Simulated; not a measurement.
# MnO6MoBa2, r2SCAN: a self-consistent calculation at fixed positions

Program: an electronic-structure code (development build), plane waves with its own PAW datasets. The cell matches entry 1533568 of the Crystallography Open Database, at 1.005 times its volume per atom.

## Input

Lengths are in Å, energies in eV and positions fractional. Keys for the starting density, mixing and convergence are left out.

```yaml
crystal:
  lattice:
    - [0.0, 4.09047239, 4.09047239]
    - [4.09047239, 0.0, 4.09047239]
    - [4.09047239, 4.09047239, 0.0]
  atoms:
    - { symbol: Mn, position: [0.0, 0.0, 0.0] }
    - { symbol: O, position: [0.7357, 0.2643, 0.2643] }
    - { symbol: O, position: [0.2643, 0.7357, 0.2643] }
    - { symbol: O, position: [0.2643, 0.7357, 0.7357] }
    - { symbol: O, position: [0.7357, 0.2643, 0.7357] }
    - { symbol: O, position: [0.2643, 0.2643, 0.7357] }
    - { symbol: O, position: [0.7357, 0.7357, 0.2643] }
    - { symbol: Mo, position: [0.5, 0.5, 0.5] }
    - { symbol: Ba, position: [0.25, 0.25, 0.25] }
    - { symbol: Ba, position: [0.75, 0.75, 0.75] }
kpoints:
  mp_grid: { grid: [4, 4, 4], shift: [0.0, 0.0, 0.0] }
magnetization:
  spin_polarized: false
scf:
  occupations: { method: fermi_dirac }
  lower_state_search: "off"
hamiltonian:
  pseudopotentials: { kind: paw }
  xc: r2scan
basis:
  ecutwfc: 500
```

## Result

- Free energy: -24220.6532 eV per cell, -2422.0653 eV per atom (its zero depends on the PAW datasets)
- Energy extrapolated to zero smearing: -24220.5546 eV per cell
- Valence electrons: 85
- k-points at the start of the run: 8
- Spin: not polarised

Electrons near each atom are the smooth valence density's integral over a sphere (radii in Å: Mn 1.40, O 0.95, Mo 1.40, Ba 1.40). The spheres may overlap, only waves up to 11 Å⁻¹ are summed, and the values aren't ionic charges.

| Atom | Electrons |
|---|---|
| Mn 1 | 14.28 |
| O 2 | 5.73 |
| O 3 | 5.73 |
| O 4 | 5.73 |
| O 5 | 5.73 |
| O 6 | 5.73 |
| O 7 | 5.73 |
| Mo 8 | 13.67 |
| Ba 9 | 7.38 |
| Ba 10 | 7.38 |

Long-wave Fourier components of the smooth valence density, as its integral over the cell times exp(-iG·r), in electrons:

| h k l | d, Å | Re | Im |
|---|---|---|---|
| 0 0 1 | 4.723 | -0.79 | 0.00 |
| 0 1 0 | 4.723 | -0.79 | 0.00 |
| 1 0 0 | 4.723 | -0.79 | 0.00 |
| 1 1 1 | 4.723 | -0.79 | 0.00 |
| 0 1 1 | 4.090 | 21.5 | 0.00 |
| 1 0 1 | 4.090 | 21.5 | 0.00 |
| 1 1 0 | 4.090 | 21.5 | 0.00 |
| 0 1 -1 | 2.892 | 15.1 | 0.00 |
| 1 0 -1 | 2.892 | 15.1 | 0.00 |
| 1 1 2 | 2.892 | 15.1 | 0.00 |
| 1 2 1 | 2.892 | 15.1 | 0.00 |
| 1 -1 0 | 2.892 | 15.1 | 0.00 |
| 2 1 1 | 2.892 | 15.1 | 0.00 |
| 0 1 2 | 2.467 | 3.79 | 0.00 |

This state isn't known to be the ground state.
